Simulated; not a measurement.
# BaF8C2, r2SCAN: a self-consistent calculation at fixed positions

Program: an electronic-structure code (development build), plane waves with its own PAW datasets. The cell is a known structure type with other elements put in, then strained and with its atoms displaced. It was generated, and needn't be a real material.

## Input

Lengths are in Å, energies in eV and positions fractional. Keys for the starting density, mixing and convergence are left out.

```yaml
crystal:
  lattice:
    - [0.000899, 5.041187, 0.012548]
    - [6.24522, -2.519471, 0.020116]
    - [1.751206, -0.010746, -4.401034]
  atoms:
    - { symbol: Ba, position: [0.009378, 0.998613, 0.992428] }
    - { symbol: F, position: [0.573379, 0.192977, 0.084685] }
    - { symbol: F, position: [0.410678, 0.796327, 0.946803] }
    - { symbol: F, position: [0.744445, 0.548125, 0.147947] }
    - { symbol: F, position: [0.219192, 0.45322, 0.87765] }
    - { symbol: F, position: [0.403728, 0.24511, 0.453565] }
    - { symbol: F, position: [0.142039, 0.768969, 0.520941] }
    - { symbol: F, position: [0.611324, 0.773298, 0.513112] }
    - { symbol: F, position: [0.879255, 0.261383, 0.465888] }
    - { symbol: C, position: [0.693476, 0.30918, 0.28448] }
    - { symbol: C, position: [0.355894, 0.694469, 0.719559] }
kpoints:
  mp_grid: { grid: [4, 3, 4], shift: [0.5, 0.0, 0.0] }
magnetization:
  spin_polarized: false
scf:
  occupations: { method: gaussian, width: 0.0106 }
  lower_state_search: "off"
hamiltonian:
  pseudopotentials: { kind: paw }
  xc: r2scan
basis:
  ecutwfc: 500
```

## Result

- Free energy: -12937.7394 eV per cell, -1176.1581 eV per atom (its zero depends on the PAW datasets)
- Energy extrapolated to zero smearing: -12937.7392 eV per cell
- Valence electrons: 74
- k-points at the start of the run: 24
- Spin: not polarised

Electrons near each atom are the smooth valence density's integral over a sphere (radii in Å: Ba 1.40, F 0.96, C 1.06). The spheres may overlap, only waves up to 11 Å⁻¹ are summed, and the values aren't ionic charges.

| Atom | Electrons |
|---|---|
| Ba 1 | 7.38 |
| F 2 | 6.84 |
| F 3 | 6.82 |
| F 4 | 6.83 |
| F 5 | 6.82 |
| F 6 | 6.78 |
| F 7 | 6.76 |
| F 8 | 6.81 |
| F 9 | 6.89 |
| C 10 | 5.18 |
| C 11 | 4.76 |

Long-wave Fourier components of the smooth valence density, as its integral over the cell times exp(-iG·r), in electrons:

| h k l | d, Å | Re | Im |
|---|---|---|---|
| 0 1 0 | 5.813 | -2.07 | 0.29 |
| 1 0 0 | 4.629 | -8.09 | -0.56 |
| 1 -1 0 | 4.621 | -6.54 | -0.01 |
| 0 0 1 | 4.408 | -0.38 | -3.29 |
| 0 1 1 | 4.364 | -11.1 | 0.74 |
| 1 -1 -1 | 3.459 | 16.0 | 0.86 |
| 1 0 1 | 3.444 | 12.4 | 0.65 |
| 1 1 0 | 3.076 | 6.15 | -1.66 |
| 1 -2 0 | 3.069 | 8.15 | -1.73 |
| 0 1 -1 | 3.021 | 8.01 | -0.49 |
| 1 0 -1 | 2.989 | -16.4 | -3.37 |
| 0 2 1 | 2.978 | 17.7 | -1.33 |
| 1 -1 1 | 2.975 | -13.9 | 0.71 |
| 1 -2 -1 | 2.957 | 0.18 | -0.93 |

This state isn't known to be the ground state.
